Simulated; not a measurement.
# HSr2N, PBE: a self-consistent calculation at fixed positions

Program: an electronic-structure code (development build), plane waves with its own PAW datasets. The cell is a known structure type with other elements put in, then strained and with its atoms displaced. It was generated, and needn't be a real material.

## Input

Lengths are in Å, energies in eV and positions fractional. Keys for the starting density, mixing and convergence are left out.

```yaml
crystal:
  lattice:
    - [3.478834, 0.000552, -0.000919]
    - [-1.738939, 3.009447, -0.00267]
    - [-0.002082, -2.013413, 6.663383]
  atoms:
    - { symbol: H, position: [0.010799, 0.990833, 0.000271] }
    - { symbol: Sr, position: [0.224607, 0.448535, 0.659305] }
    - { symbol: Sr, position: [0.774958, 0.536064, 0.331671] }
    - { symbol: "N", position: [0.463495, 0.015859, 0.511752] }
kpoints:
  mp_grid: { grid: [6, 6, 3], shift: [0.0, 0.0, 0.5] }
magnetization:
  spin_polarized: false
scf:
  occupations: { method: fermi_dirac }
  lower_state_search: "off"
hamiltonian:
  pseudopotentials: { kind: paw }
  xc: pbe
basis:
  ecutwfc: 420
```

## Result

- Free energy: -7487.6793 eV per cell, -1871.9198 eV per atom (its zero depends on the PAW datasets)
- Energy extrapolated to zero smearing: -7487.6793 eV per cell
- Valence electrons: 26
- k-points at the start of the run: 56
- Spin: not polarised

Electrons near each atom are the smooth valence density's integral over a sphere (radii in Å: H 0.66, Sr 1.40, N 1.02). The spheres may overlap, only waves up to 11 Å⁻¹ are summed, and the values aren't ionic charges.

| Atom | Electrons |
|---|---|
| H 1 | 0.58 |
| Sr 2 | 8.61 |
| Sr 3 | 8.46 |
| N 4 | 5.12 |

Long-wave Fourier components of the smooth valence density, as its integral over the cell times exp(-iG·r), in electrons:

| h k l | d, Å | Re | Im |
|---|---|---|---|
| 0 0 1 | 6.661 | -12.3 | 0.15 |
| 0 0 2 | 3.331 | -0.06 | -0.90 |
| 1 0 0 | 2.978 | -1.32 | -0.93 |
| 1 -1 0 | 2.978 | -1.63 | -1.37 |
| 0 1 -1 | 2.977 | -0.44 | 0.21 |
| 1 0 -1 | 2.885 | -4.18 | 1.22 |
| 1 -1 1 | 2.884 | -3.99 | 0.94 |
| 0 1 0 | 2.880 | -4.33 | -0.72 |
| 0 1 -2 | 2.580 | 9.21 | 0.14 |
| 1 -1 -1 | 2.579 | 9.70 | 0.77 |
| 1 0 1 | 2.578 | 9.73 | 0.67 |
| 1 0 -2 | 2.407 | 3.38 | -1.34 |
| 1 -1 2 | 2.406 | 3.41 | -0.53 |
| 0 1 1 | 2.402 | 2.73 | 0.87 |

This state isn't known to be the ground state.
